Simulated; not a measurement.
# Ir4B4Ba2, a composed functional: a self-consistent calculation at fixed positions

Program: an electronic-structure code (development build), plane waves with its own PAW datasets. The cell is a crystal's, with a point defect. It was generated, and needn't be a real material.

## Input

Lengths are in Å, energies in eV and positions fractional. Keys for the starting density, mixing and convergence are left out.

```yaml
crystal:
  lattice:
    - [0.131652, 8.018361, 0.115603]
    - [4.016966, 0.065826, 0.028256]
    - [2.000441, 1.953724, -5.55008]
  atoms:
    - { symbol: Ir, position: [0.383582, 0.273331, 0.506004] }
    - { symbol: Ir, position: [0.859713, 0.229922, 0.512719] }
    - { symbol: Ir, position: [0.122425, 0.762152, 0.490061] }
    - { symbol: B, position: [0.642111, 0.754888, 0.514018] }
    - { symbol: B, position: [0.199038, 0.333424, 0.24734] }
    - { symbol: Ir, position: [0.674635, 0.387119, 0.253522] }
    - { symbol: B, position: [0.316956, 0.621721, 0.775128] }
    - { symbol: B, position: [0.815402, 0.600004, 0.744504] }
    - { symbol: Ba, position: [0.000202, 0.017997, 0.990266] }
    - { symbol: Ba, position: [0.499239, 0.973787, 0.007817] }
kpoints:
  mp_grid: { grid: [3, 5, 3], shift: [0.5, 0.0, 0.5] }
magnetization:
  spin_polarized: false
scf:
  occupations: { method: cold, width: 0.1409 }
  lower_state_search: "off"
hamiltonian:
  pseudopotentials: { kind: paw }
  xc: { exchange: r2scan, correlation: pbe }
basis:
  ecutwfc: 500
```

## Result

- Free energy: -60335.3840 eV per cell, -6033.5384 eV per atom (its zero depends on the PAW datasets)
- Energy extrapolated to zero smearing: -60335.3806 eV per cell
- Valence electrons: 100
- k-points at the start of the run: 23
- Spin: not polarised

Electrons near each atom are the smooth valence density's integral over a sphere (radii in Å: Ir 1.40, B 1.15, Ba 1.40). The spheres may overlap, only waves up to 11 Å⁻¹ are summed, and the values aren't ionic charges.

| Atom | Electrons |
|---|---|
| Ir 1 | 15.94 |
| Ir 2 | 15.93 |
| Ir 3 | 15.81 |
| B 4 | 2.26 |
| B 5 | 2.39 |
| Ir 6 | 16.20 |
| B 7 | 2.28 |
| B 8 | 2.45 |
| Ba 9 | 7.45 |
| Ba 10 | 7.49 |

Long-wave Fourier components of the smooth valence density, as its integral over the cell times exp(-iG·r), in electrons:

| h k l | d, Å | Re | Im |
|---|---|---|---|
| 1 0 0 | 7.614 | 1.55 | 4.13 |
| 0 0 1 | 5.591 | -31.4 | -11.0 |
| 1 0 1 | 5.380 | 1.82 | 12.0 |
| 1 0 -1 | 3.955 | -14.5 | 0.08 |
| 2 0 0 | 3.807 | -2.13 | 1.86 |
| 0 1 0 | 3.795 | -2.27 | -16.9 |
| 0 1 1 | 3.763 | -0.55 | 17.9 |
| 2 0 1 | 3.737 | -4.85 | -3.67 |
| 1 1 1 | 3.576 | -13.8 | -19.8 |
| 1 -1 0 | 3.500 | -6.85 | -15.4 |
| 1 1 0 | 3.302 | 18.8 | 4.43 |
| 1 -1 -1 | 3.202 | 14.8 | 5.87 |
| 1 0 2 | 2.938 | 10.8 | -11.6 |
| 2 1 1 | 2.883 | -9.65 | 1.66 |

This state isn't known to be the ground state.
